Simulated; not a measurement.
# O8Nb2Li2, a composed functional: a self-consistent calculation at fixed positions

Program: an electronic-structure code (development build), plane waves with its own PAW datasets. The cell is a known structure type with other elements put in, at an estimated volume. It was generated, and needn't be a real material.

## Input

Lengths are in Å, energies in eV and positions fractional. Keys for the starting density, mixing and convergence are left out.

```yaml
crystal:
  lattice:
    - [4.88635662, 0.0, 0.0]
    - [0.0, 5.05793914, 0.0]
    - [-0.49996575, 0.0, 4.69382082]
  atoms:
    - { symbol: O, position: [0.0995, 0.0844, 0.2505] }
    - { symbol: O, position: [0.4005, 0.0844, 0.7495] }
    - { symbol: O, position: [0.9005, 0.9156, 0.7495] }
    - { symbol: O, position: [0.5995, 0.9156, 0.2505] }
    - { symbol: O, position: [0.5018, 0.433, 0.2704] }
    - { symbol: O, position: [0.9982, 0.433, 0.7296] }
    - { symbol: O, position: [0.4982, 0.567, 0.7296] }
    - { symbol: O, position: [0.0018, 0.567, 0.2704] }
    - { symbol: Nb, position: [0.25, 0.3038, 0.0] }
    - { symbol: Nb, position: [0.75, 0.6962, 0.0] }
    - { symbol: Li, position: [0.25, 0.7681, 0.5] }
    - { symbol: Li, position: [0.75, 0.2319, 0.5] }
kpoints:
  mp_grid: { grid: [4, 4, 4], shift: [0.5, 0.0, 0.5] }
magnetization:
  spin_polarized: false
scf:
  occupations: { method: fermi_dirac }
  lower_state_search: "off"
hamiltonian:
  pseudopotentials: { kind: paw }
  xc:
    exchange: { pbe: { weight: 1.0, kappa: 0.838, mu: 0.1652 } }
    correlation: { pbe: { weight: 1.0, beta: 0.0632 } }
basis:
  ecutwfc: 420
```

## Result

- Free energy: -13947.6535 eV per cell, -1162.3045 eV per atom (its zero depends on the PAW datasets)
- Energy extrapolated to zero smearing: -13947.4781 eV per cell
- Valence electrons: 80
- k-points at the start of the run: 24
- Spin: not polarised

Electrons near each atom are the smooth valence density's integral over a sphere (radii in Å: O 0.95, Nb 1.40, Li 1.40). The spheres may overlap, only waves up to 11 Å⁻¹ are summed, and the values aren't ionic charges.

| Atom | Electrons |
|---|---|
| O 1 | 5.60 |
| O 2 | 5.60 |
| O 3 | 5.60 |
| O 4 | 5.60 |
| O 5 | 5.74 |
| O 6 | 5.74 |
| O 7 | 5.74 |
| O 8 | 5.74 |
| Nb 9 | 13.05 |
| Nb 10 | 13.05 |
| Li 11 | 3.89 |
| Li 12 | 3.89 |

Long-wave Fourier components of the smooth valence density, as its integral over the cell times exp(-iG·r), in electrons:

| h k l | d, Å | Re | Im |
|---|---|---|---|
| 0 1 0 | 5.058 | -7.08 | 0.00 |
| 0 0 1 | 4.694 | 11.4 | 0.00 |
| 1 1 0 | 3.504 | -16.2 | 0.00 |
| 1 -1 0 | 3.504 | 16.2 | 0.00 |
| 0 1 1 | 3.441 | -3.36 | 0.00 |
| 0 1 -1 | 3.441 | -3.36 | 0.00 |
| 1 1 -1 | 2.917 | -16.0 | 0.00 |
| 1 -1 -1 | 2.917 | 16.0 | 0.00 |
| 1 1 1 | 2.710 | -14.8 | 0.00 |
| 1 -1 1 | 2.710 | 14.8 | 0.00 |
| 0 2 0 | 2.529 | 6.05 | 0.00 |
| 2 0 0 | 2.429 | 5.99 | 0.00 |
| 0 0 2 | 2.347 | -15.5 | 0.00 |
| 2 0 -1 | 2.257 | 5.67 | 0.00 |

This state isn't known to be the ground state.
